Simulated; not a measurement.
# Cs2TaO6, a composed functional: a self-consistent calculation at fixed positions

Program: an electronic-structure code (development build), plane waves with its own PAW datasets. The cell is a known structure type with other elements put in, at an estimated volume. It was generated, and needn't be a real material.

## Input

Lengths are in Å, energies in eV and positions fractional. Keys for the starting density, mixing and convergence are left out.

```yaml
crystal:
  lattice:
    - [0.0, 4.248833, 4.248833]
    - [4.248833, 0.0, 4.248833]
    - [4.248833, 4.248833, 0.0]
  atoms:
    - { symbol: Cs, position: [0.25, 0.25, 0.25] }
    - { symbol: Cs, position: [0.75, 0.75, 0.75] }
    - { symbol: Ta, position: [0.0, 0.0, 0.0] }
    - { symbol: O, position: [0.7669, 0.2331, 0.2331] }
    - { symbol: O, position: [0.2331, 0.7669, 0.2331] }
    - { symbol: O, position: [0.2331, 0.7669, 0.7669] }
    - { symbol: O, position: [0.7669, 0.2331, 0.7669] }
    - { symbol: O, position: [0.2331, 0.2331, 0.7669] }
    - { symbol: O, position: [0.7669, 0.7669, 0.2331] }
kpoints:
  mp_grid: { grid: [4, 4, 4], shift: [0.0, 0.0, 0.0] }
magnetization:
  spin_polarized: false
scf:
  occupations: { method: fermi_dirac }
  lower_state_search: "off"
hamiltonian:
  pseudopotentials: { kind: paw }
  xc: { exchange: { pbe: 0.12, rpw86: 0.88 }, correlation: lyp }
basis:
  ecutwfc: 420
```

## Result

- Free energy: -24846.2692 eV per cell, -2760.6966 eV per atom (its zero depends on the PAW datasets)
- Energy extrapolated to zero smearing: -24845.9688 eV per cell
- Valence electrons: 67
- k-points at the start of the run: 8
- Spin: not polarised

Electrons near each atom are the smooth valence density's integral over a sphere (radii in Å: Cs 1.40, Ta 1.40, O 0.95). The spheres may overlap, only waves up to 11 Å⁻¹ are summed, and the values aren't ionic charges.

| Atom | Electrons |
|---|---|
| Cs 1 | 6.71 |
| Cs 2 | 6.71 |
| Ta 3 | 11.98 |
| O 4 | 5.48 |
| O 5 | 5.48 |
| O 6 | 5.48 |
| O 7 | 5.48 |
| O 8 | 5.48 |
| O 9 | 5.48 |

Long-wave Fourier components of the smooth valence density, as its integral over the cell times exp(-iG·r), in electrons:

| h k l | d, Å | Re | Im |
|---|---|---|---|
| 0 0 1 | 4.906 | 12.8 | 0.00 |
| 0 1 0 | 4.906 | 12.8 | 0.00 |
| 1 0 0 | 4.906 | 12.8 | 0.00 |
| 1 1 1 | 4.906 | 12.8 | 0.00 |
| 0 1 1 | 4.249 | 9.36 | 0.00 |
| 1 0 1 | 4.249 | 9.36 | 0.00 |
| 1 1 0 | 4.249 | 9.36 | 0.00 |
| 0 1 -1 | 3.004 | 4.04 | 0.00 |
| 1 0 -1 | 3.004 | 4.04 | 0.00 |
| 1 1 2 | 3.004 | 4.04 | 0.00 |
| 1 2 1 | 3.004 | 4.04 | 0.00 |
| 1 -1 0 | 3.004 | 4.04 | 0.00 |
| 2 1 1 | 3.004 | 4.04 | 0.00 |
| 0 1 2 | 2.562 | 4.49 | 0.00 |

This state isn't known to be the ground state.
